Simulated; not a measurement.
# O2S2La2Cu2, a composed functional: a self-consistent calculation at fixed positions

Program: an electronic-structure code (development build), plane waves with its own PAW datasets. The cell is disordered. It was generated, and needn't be a real material.

## Input

Lengths are in Å, energies in eV and positions fractional. Keys for the starting density, mixing and convergence are left out.

```yaml
crystal:
  lattice:
    - [5.760856, -0.495778, -0.014927]
    - [0.11849, 5.212489, 0.100598]
    - [-0.944009, -0.503762, 5.132185]
  atoms:
    - { symbol: O, position: [0.326599, 0.508807, 0.581456] }
    - { symbol: O, position: [0.556287, 0.163598, 0.878141] }
    - { symbol: S, position: [0.892692, 0.575558, 0.250088] }
    - { symbol: S, position: [0.942325, 0.520288, 0.684334] }
    - { symbol: La, position: [0.126023, 0.019131, 0.966577] }
    - { symbol: La, position: [0.69248, 0.062434, 0.372952] }
    - { symbol: Cu, position: [0.425746, 0.527988, 0.183997] }
    - { symbol: Cu, position: [0.622707, 0.746725, 0.832857] }
kpoints:
  mp_grid: { grid: [3, 4, 4], shift: [0.5, 0.0, 0.0] }
magnetization:
  spin_polarized: false
scf:
  occupations: { method: fermi_dirac }
  lower_state_search: "off"
hamiltonian:
  pseudopotentials: { kind: paw }
  xc:
    exchange: { pbe: { weight: 1.0, kappa: 0.632, mu: 0.2348 } }
    correlation: pbe
basis:
  ecutwfc: 420
```

## Result

- Free energy: -28717.7998 eV per cell, -3589.7250 eV per atom (its zero depends on the PAW datasets)
- Energy extrapolated to zero smearing: -28717.7248 eV per cell
- Valence electrons: 84
- k-points at the start of the run: 26
- Spin: not polarised

Electrons near each atom are the smooth valence density's integral over a sphere (radii in Å: O 0.95, S 1.32, La 1.40, Cu 1.40). The spheres may overlap, only waves up to 11 Å⁻¹ are summed, and the values aren't ionic charges.

| Atom | Electrons |
|---|---|
| O 1 | 5.38 |
| O 2 | 5.45 |
| S 3 | 5.29 |
| S 4 | 5.31 |
| La 5 | 8.17 |
| La 6 | 8.23 |
| Cu 7 | 18.26 |
| Cu 8 | 18.44 |

Long-wave Fourier components of the smooth valence density, as the integral over the cell of the density times exp(-iG·r), in electrons:

| h k l | d, Å | Re | Im |
|---|---|---|---|
| 1 0 0 | 5.677 | -25.2 | 7.74 |
| 0 1 0 | 5.181 | -14.4 | 14.7 |
| 0 0 1 | 5.140 | 14.9 | 1.62 |
| 1 0 -1 | 4.205 | 0.51 | -2.24 |
| 1 -1 0 | 3.986 | 18.2 | 17.9 |
| 0 1 -1 | 3.833 | 11.6 | -4.40 |
| 1 1 0 | 3.685 | 2.67 | 1.97 |
| 1 0 1 | 3.509 | -18.6 | 1.39 |
| 0 1 1 | 3.489 | -5.49 | 16.9 |
| 1 1 -1 | 3.295 | -10.7 | 10.4 |
| 1 -1 -1 | 3.236 | 11.8 | 0.10 |
| 1 -1 1 | 3.071 | 12.3 | -2.64 |
| 2 0 0 | 2.838 | 9.01 | -4.16 |
| 1 1 1 | 2.764 | 11.9 | -27.9 |

This state isn't known to be the ground state.
